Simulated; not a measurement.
# Al2HgS4, a composed functional: a self-consistent calculation at fixed positions

Program: an electronic-structure code (development build), plane waves with its own PAW datasets. The cell matches entry 1537365 of the Crystallography Open Database, at 1.032 times its volume per atom.

## Input

Lengths are in Å, energies in eV and positions fractional. Keys for the starting density, mixing and convergence are left out.

```yaml
crystal:
  lattice:
    - [0.0, 5.545142, 0.0]
    - [5.545142, 0.0, 0.0]
    - [2.772571, 2.772571, -5.183415]
  atoms:
    - { symbol: Al, position: [0.5, 0.5, 0.0] }
    - { symbol: Hg, position: [0.0, 0.0, 0.0] }
    - { symbol: Al, position: [0.75, 0.25, 0.5] }
    - { symbol: S, position: [0.397, 0.417, 0.726] }
    - { symbol: S, position: [0.583, 0.123, 0.274] }
    - { symbol: S, position: [0.877, 0.857, 0.726] }
    - { symbol: S, position: [0.143, 0.603, 0.274] }
kpoints:
  mp_grid: { grid: [4, 4, 4], shift: [0.0, 0.0, 0.0] }
magnetization:
  spin_polarized: false
scf:
  occupations: { method: gaussian, width: 0.0282 }
  lower_state_search: "off"
hamiltonian:
  pseudopotentials: { kind: paw }
  xc: { exchange: rpw86, correlation: pbe }
basis:
  ecutwfc: 420
```

## Result

- Free energy: -18662.4647 eV per cell, -2666.0664 eV per atom (its zero depends on the PAW datasets)
- Energy extrapolated to zero smearing: -18662.4647 eV per cell
- Valence electrons: 50
- k-points at the start of the run: 14
- Spin: not polarised

Electrons near each atom are the smooth valence density's integral over a sphere (radii in Å: Al 1.40, Hg 1.40, S 1.32). The spheres may overlap, only waves up to 11 Å⁻¹ are summed, and the values aren't ionic charges.

| Atom | Electrons |
|---|---|
| Al 1 | 2.37 |
| Hg 2 | 18.59 |
| Al 3 | 2.18 |
| S 4 | 5.40 |
| S 5 | 5.40 |
| S 6 | 5.40 |
| S 7 | 5.40 |

Long-wave Fourier components of the smooth valence density, as its integral over the cell times exp(-iG·r), in electrons:

| h k l | d, Å | Re | Im |
|---|---|---|---|
| 0 0 1 | 5.183 | 14.0 | 0.00 |
| 0 1 0 | 4.890 | 13.4 | -0.59 |
| 0 1 1 | 4.890 | 13.4 | 0.59 |
| 1 0 0 | 4.890 | 13.4 | 0.59 |
| 1 0 1 | 4.890 | 13.4 | -0.59 |
| 1 1 1 | 3.921 | 15.0 | 0.00 |
| 1 -1 0 | 3.921 | 15.0 | 0.00 |
| 1 1 0 | 3.127 | 14.0 | 11.1 |
| 1 1 2 | 3.127 | 14.0 | -11.1 |
| 1 -1 1 | 3.127 | 14.0 | 11.1 |
| 1 -1 -1 | 3.127 | 14.0 | -11.1 |
| 0 1 2 | 2.933 | 12.9 | -0.61 |
| 0 1 -1 | 2.933 | 12.9 | 0.61 |
| 1 0 2 | 2.933 | 12.9 | 0.61 |

This state isn't known to be the ground state.
